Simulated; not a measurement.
# Nd2O2, r2SCAN: a self-consistent calculation at fixed positions

Program: an electronic-structure code (development build), plane waves with its own PAW datasets. The cell is a known structure type with other elements put in, at an estimated volume. It was generated, and needn't be a real material.

## Input

Lengths are in Å, energies in eV and positions fractional. Keys for the starting density, mixing and convergence are left out.

```yaml
crystal:
  lattice:
    - [5.17845554, 2.58922777, 2.58922777]
    - [2.58922777, 5.17845554, 2.58922777]
    - [2.58922777, 2.58922777, 5.17845554]
  atoms:
    - { symbol: Nd, position: [0.0, 0.0, 0.0], spin: 4.0 }
    - { symbol: Nd, position: [0.5, 0.5, 0.5], spin: 4.0 }
    - { symbol: O, position: [0.25, 0.25, 0.25] }
    - { symbol: O, position: [0.75, 0.75, 0.75] }
kpoints:
  mp_grid: { grid: [6, 6, 6], shift: [0.5, 0.5, 0.5] }
magnetization:
  spin_polarized: true
scf:
  occupations: { method: gaussian, width: 0.0176 }
hamiltonian:
  pseudopotentials: { kind: paw }
  xc: r2scan
basis:
  ecutwfc: 500
```

## Result

- Free energy: -15834.8185 eV per cell, -3958.7046 eV per atom (its zero depends on the PAW datasets)
- Energy extrapolated to zero smearing: -15834.8181 eV per cell
- Valence electrons: 40
- k-points at the start of the run: 28
- Spin: collinear
- Total spin moment of the cell: about 7.4 μB

Electrons near each atom are the smooth valence density's integral over a sphere (radii in Å: Nd 1.40, O 0.95). The spheres may overlap, only waves up to 11 Å⁻¹ are summed, and the values aren't ionic charges. The spin moments are the program's own, from other spheres that don't overlap.

| Atom | Electrons | Spin moment, μB |
|---|---|---|
| Nd 1 | 11.62 | 3.38 |
| Nd 2 | 11.62 | 3.38 |
| O 3 | 5.64 | -0.05 |
| O 4 | 5.64 | -0.05 |

Long-wave Fourier components of the smooth valence density, as its integral over the cell times exp(-iG·r), in electrons:

| h k l | d, Å | Re | Im |
|---|---|---|---|
| 0 1 1 | 2.990 | 4.18 | 0.00 |
| 1 1 0 | 2.990 | 4.18 | 0.00 |
| 1 0 1 | 2.990 | 4.18 | 0.00 |
| 2 2 2 | 2.990 | 4.19 | 0.00 |
| 1 1 2 | 2.589 | 19.1 | 0.00 |
| 1 2 1 | 2.589 | 19.1 | 0.00 |
| 2 1 1 | 2.589 | 19.1 | 0.00 |
| 0 1 -1 | 1.831 | 10.2 | 0.00 |
| 1 0 -1 | 1.831 | 10.2 | 0.00 |
| 1 -1 0 | 1.831 | 10.2 | 0.00 |
| 2 3 3 | 1.831 | 10.3 | 0.00 |
| 3 3 2 | 1.831 | 10.3 | 0.00 |
| 3 2 3 | 1.831 | 10.3 | 0.00 |
| 2 3 1 | 1.561 | -1.12 | 0.00 |

This state isn't known to be the ground state. An open f shell has many self-consistent states, and a run often ends in a higher one.
